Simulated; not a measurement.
# Pt4Si4La2, r2SCAN: a self-consistent calculation at fixed positions

Program: an electronic-structure code (development build), plane waves with its own PAW datasets. The cell is a crystal's, with a point defect. It was generated, and needn't be a real material.

## Input

Lengths are in Å, energies in eV and positions fractional. Keys for the starting density, mixing and convergence are left out.

```yaml
crystal:
  lattice:
    - [-2.155858, 2.021871, 4.969682]
    - [4.380181, 0.004343, 0.02797]
    - [2.164545, 5.873387, -4.882044]
  atoms:
    - { symbol: Pt, position: [0.091841, 0.408701, 0.301885] }
    - { symbol: Si, position: [0.599914, 0.418618, 0.821194] }
    - { symbol: Si, position: [0.416386, 0.629727, 0.174528] }
    - { symbol: Si, position: [0.896212, 0.729424, 0.692617] }
    - { symbol: Si, position: [0.095954, 0.205672, 0.63479] }
    - { symbol: Pt, position: [0.611188, 0.231664, 0.137672] }
    - { symbol: Pt, position: [0.379942, 0.768604, 0.853802] }
    - { symbol: Pt, position: [0.866164, 0.748472, 0.419391] }
    - { symbol: La, position: [0.998528, 0.974884, 0.013591] }
    - { symbol: La, position: [0.451496, 0.020112, 0.47639] }
kpoints:
  mp_grid: { grid: [4, 5, 3], shift: [0.0, 0.0, 0.5] }
magnetization:
  spin_polarized: false
scf:
  occupations: { method: fermi_dirac }
  lower_state_search: "off"
hamiltonian:
  pseudopotentials: { kind: paw }
  xc: r2scan
basis:
  ecutwfc: 500
```

## Result

- Free energy: -65238.7947 eV per cell, -6523.8795 eV per atom (its zero depends on the PAW datasets)
- Energy extrapolated to zero smearing: -65238.7207 eV per cell
- Valence electrons: 110
- k-points at the start of the run: 31
- Spin: not polarised

Electrons near each atom are the smooth valence density's integral over a sphere (radii in Å: Pt 1.40, Si 1.40, La 1.40). The spheres may overlap, only waves up to 11 Å⁻¹ are summed, and the values aren't ionic charges.

| Atom | Electrons |
|---|---|
| Pt 1 | 17.47 |
| Si 2 | 3.87 |
| Si 3 | 4.06 |
| Si 4 | 4.68 |
| Si 5 | 3.74 |
| Pt 6 | 17.34 |
| Pt 7 | 17.24 |
| Pt 8 | 17.41 |
| La 9 | 8.36 |
| La 10 | 8.37 |

Long-wave Fourier components of the smooth valence density, as its integral over the cell times exp(-iG·r), in electrons:

| h k l | d, Å | Re | Im |
|---|---|---|---|
| 0 0 1 | 7.282 | 0.67 | -19.6 |
| 1 0 0 | 5.123 | 0.36 | 0.53 |
| 1 0 -1 | 4.961 | -26.1 | 8.18 |
| 0 1 0 | 4.026 | 0.77 | 7.00 |
| 1 -1 -1 | 3.988 | -5.97 | 2.31 |
| 0 1 1 | 3.779 | -15.0 | 1.69 |
| 1 -1 0 | 3.757 | -11.1 | -0.96 |
| 1 0 1 | 3.694 | -6.15 | -15.6 |
| 0 0 2 | 3.641 | -1.84 | 16.0 |
| 1 0 -2 | 3.516 | -10.3 | -0.49 |
| 0 1 -1 | 3.314 | 21.5 | -15.4 |
| 1 -1 -2 | 3.286 | 24.0 | -16.2 |
| 0 1 2 | 2.935 | -10.5 | 3.09 |
| 1 -1 1 | 2.929 | -12.3 | 4.83 |

This state isn't known to be the ground state.
